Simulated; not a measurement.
# N2Al2Pb, PBE: a self-consistent calculation at fixed positions

Program: an electronic-structure code (development build), plane waves with its own PAW datasets. The cell is a crystal's, with a point defect. It was generated, and needn't be a real material.

## Input

Lengths are in Å, energies in eV and positions fractional. Keys for the starting density, mixing and convergence are left out.

```yaml
crystal:
  lattice:
    - [1.906881, 3.306985, 0.005647]
    - [-1.923261, 3.316442, 0.001237]
    - [0.007078, 0.006379, 6.13882]
  atoms:
    - { symbol: "N", position: [0.714885, 0.656932, 0.361571] }
    - { symbol: "N", position: [0.316329, 0.338853, 0.892403] }
    - { symbol: Al, position: [0.634779, 0.672581, 0.993327] }
    - { symbol: Al, position: [0.314754, 0.352717, 0.488547] }
    - { symbol: Pb, position: [0.174436, 0.86661, 0.263704] }
kpoints:
  mp_grid: { grid: [5, 5, 3], shift: [0.0, 0.0, 0.5] }
magnetization:
  spin_polarized: false
scf:
  occupations: { method: fermi_dirac, width: 0.0174 }
  lower_state_search: "off"
hamiltonian:
  pseudopotentials: { kind: paw }
  xc: pbe
basis:
  ecutwfc: 420
```

## Result

- Free energy: -13740.9280 eV per cell, -2748.1856 eV per atom (its zero depends on the PAW datasets)
- Energy extrapolated to zero smearing: -13740.9272 eV per cell
- Valence electrons: 30
- k-points at the start of the run: 38
- Spin: not polarised

Electrons near each atom are the smooth valence density's integral over a sphere (radii in Å: N 1.02, Al 1.40, Pb 1.40). The spheres may overlap, only waves up to 11 Å⁻¹ are summed, and the values aren't ionic charges.

| Atom | Electrons |
|---|---|
| N 1 | 4.96 |
| N 2 | 4.54 |
| Al 3 | 2.23 |
| Al 4 | 2.37 |
| Pb 5 | 12.95 |

Long-wave Fourier components of the smooth valence density, as its integral over the cell times exp(-iG·r), in electrons:

| h k l | d, Å | Re | Im |
|---|---|---|---|
| 0 0 1 | 6.139 | -0.33 | -12.4 |
| 0 1 0 | 3.323 | 0.86 | 6.10 |
| 1 1 0 | 3.312 | 2.87 | -1.70 |
| 1 0 0 | 3.309 | 0.86 | -7.31 |
| 0 0 2 | 3.069 | -6.39 | 8.25 |
| 0 1 -1 | 2.923 | -9.69 | 0.67 |
| 0 1 1 | 2.921 | 8.80 | -8.33 |
| 1 1 1 | 2.917 | -5.81 | -3.23 |
| 1 0 1 | 2.916 | -3.09 | -6.95 |
| 1 1 -1 | 2.912 | 4.92 | 9.50 |
| 1 0 -1 | 2.909 | 1.11 | 0.24 |
| 0 1 -2 | 2.256 | -2.87 | -2.41 |
| 1 0 2 | 2.254 | -1.90 | 2.54 |
| 0 1 2 | 2.254 | -4.10 | -6.65 |

This state isn't known to be the ground state.
